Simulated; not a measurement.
# W, LC-ωPBE: a self-consistent calculation at fixed positions

Program: an electronic-structure code (development build), plane waves with its own PAW datasets. The system is an isolated atom, molecule or cluster in a periodic box.

## Input

Lengths are in Å, energies in eV and positions fractional. Keys for the starting density, mixing and convergence are left out.

```yaml
crystal:
  lattice:
    - [7.27697, 0.0, 0.0]
    - [0.0, 7.27697, 0.0]
    - [0.0, 0.0, 7.27697]
  atoms:
    - { symbol: W, position: [0.5, 0.5, 0.5], spin: 4.0 }
kpoints:
  mp_grid: { grid: [1, 1, 1], shift: [0, 0, 0] }
magnetization:
  spin_polarized: true
scf:
  occupations: { method: gaussian, width: 0.0771 }
hamiltonian:
  pseudopotentials: { kind: paw }
  xc: lc_wpbe
basis:
  ecutwfc: 420
```

## Result

- Free energy: -10367.3131 eV per cell, -10367.3131 eV per atom (its zero depends on the PAW datasets)
- Valence electrons: 14
- k-points at the start of the run: 1
- Spin: collinear
- Total spin moment of the cell: about 6.0 μB

Electrons near each atom are the smooth valence density's integral over a sphere (radii in Å: W 1.40). The spheres may overlap, only waves up to 11 Å⁻¹ are summed, and the values aren't ionic charges. The spin moments are the program's own, from other spheres that don't overlap.

| Atom | Electrons | Spin moment, μB |
|---|---|---|
| W 1 | 12.10 | 5.94 |

Long-wave Fourier components of the smooth valence density, as its integral over the cell times exp(-iG·r), in electrons:

| h k l | d, Å | Re | Im |
|---|---|---|---|
| 0 0 1 | 7.277 | -12.3 | 0.00 |
| 0 1 0 | 7.277 | -12.3 | 0.00 |
| 1 0 0 | 7.277 | -12.3 | 0.00 |
| 0 1 1 | 5.146 | 11.0 | 0.00 |
| 0 1 -1 | 5.146 | 11.0 | 0.00 |
| 1 0 1 | 5.146 | 11.0 | 0.00 |
| 1 0 -1 | 5.146 | 11.0 | 0.00 |
| 1 1 0 | 5.146 | 11.0 | 0.00 |
| 1 -1 0 | 5.146 | 11.0 | 0.00 |
| 1 1 1 | 4.201 | -9.89 | 0.00 |
| 1 1 -1 | 4.201 | -9.89 | 0.00 |
| 1 -1 1 | 4.201 | -9.89 | 0.00 |
| 1 -1 -1 | 4.201 | -9.89 | 0.00 |
| 0 0 2 | 3.639 | 8.96 | 0.00 |

This state isn't known to be the ground state.
